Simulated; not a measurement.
# La4O4Se3, r2SCAN: a self-consistent calculation at fixed positions

Program: an electronic-structure code (development build), plane waves with its own PAW datasets. The cell matches entry 2106299 of the Crystallography Open Database, at 0.972 times its volume per atom.

## Input

Lengths are in Å, energies in eV and positions fractional. Keys for the starting density, mixing and convergence are left out.

```yaml
crystal:
  lattice:
    - [0.0, 0.0, 4.06169]
    - [0.0, -8.50766, 0.0]
    - [6.552582, 0.0, 2.030845]
  atoms:
    - { symbol: La, position: [0.982, 0.5, 0.036] }
    - { symbol: O, position: [0.377, 0.5, 0.246] }
    - { symbol: Se, position: [0.689, 0.0, 0.622] }
    - { symbol: Se, position: [0.644, 0.644, 0.712] }
    - { symbol: Se, position: [0.644, 0.356, 0.712] }
    - { symbol: La, position: [0.314, 0.764, 0.372] }
    - { symbol: La, position: [0.314, 0.236, 0.372] }
    - { symbol: La, position: [0.0, 0.0, 0.0] }
    - { symbol: O, position: [0.908, 0.756, 0.184] }
    - { symbol: O, position: [0.908, 0.244, 0.184] }
    - { symbol: O, position: [0.415, 0.0, 0.17] }
kpoints:
  mp_grid: { grid: [5, 2, 3], shift: [0.0, 0.0, 0.0] }
magnetization:
  spin_polarized: false
scf:
  occupations: { method: fermi_dirac, width: 0.0165 }
  lower_state_search: "off"
hamiltonian:
  pseudopotentials: { kind: paw }
  xc: r2scan
basis:
  ecutwfc: 500
```

## Result

- Free energy: -43791.2418 eV per cell, -3981.0220 eV per atom (its zero depends on the PAW datasets)
- Energy extrapolated to zero smearing: -43791.2418 eV per cell
- Valence electrons: 116
- k-points at the start of the run: 16
- Spin: not polarised

Electrons near each atom are the smooth valence density's integral over a sphere (radii in Å: La 1.40, O 0.95, Se 1.40). The spheres may overlap, only waves up to 11 Å⁻¹ are summed, and the values aren't ionic charges.

| Atom | Electrons |
|---|---|
| La 1 | 8.24 |
| O 2 | 5.72 |
| Se 3 | 15.11 |
| Se 4 | 15.09 |
| Se 5 | 15.09 |
| La 6 | 8.25 |
| La 7 | 8.25 |
| La 8 | 8.26 |
| O 9 | 5.74 |
| O 10 | 5.74 |
| O 11 | 5.77 |

Long-wave Fourier components of the smooth valence density, as its integral over the cell times exp(-iG·r), in electrons:

| h k l | d, Å | Re | Im |
|---|---|---|---|
| 0 1 0 | 8.508 | -1.43 | 0.00 |
| 0 0 1 | 6.553 | -4.97 | 3.00 |
| 0 1 1 | 5.191 | -4.04 | -5.97 |
| 0 1 -1 | 5.191 | -4.04 | 5.97 |
| 0 2 0 | 4.254 | 7.19 | 0.00 |
| 1 0 0 | 3.880 | -12.8 | 21.0 |
| 1 0 1 | 3.880 | -12.8 | -21.0 |
| 0 2 1 | 3.568 | 8.47 | 8.82 |
| 0 2 -1 | 3.568 | 8.47 | -8.82 |
| 1 1 0 | 3.530 | 3.89 | -0.66 |
| 1 1 1 | 3.530 | 3.89 | 0.66 |
| 1 -1 0 | 3.530 | 3.89 | -0.66 |
| 1 -1 1 | 3.530 | 3.89 | 0.66 |
| 0 0 2 | 3.276 | -25.4 | -26.3 |

This state isn't known to be the ground state.
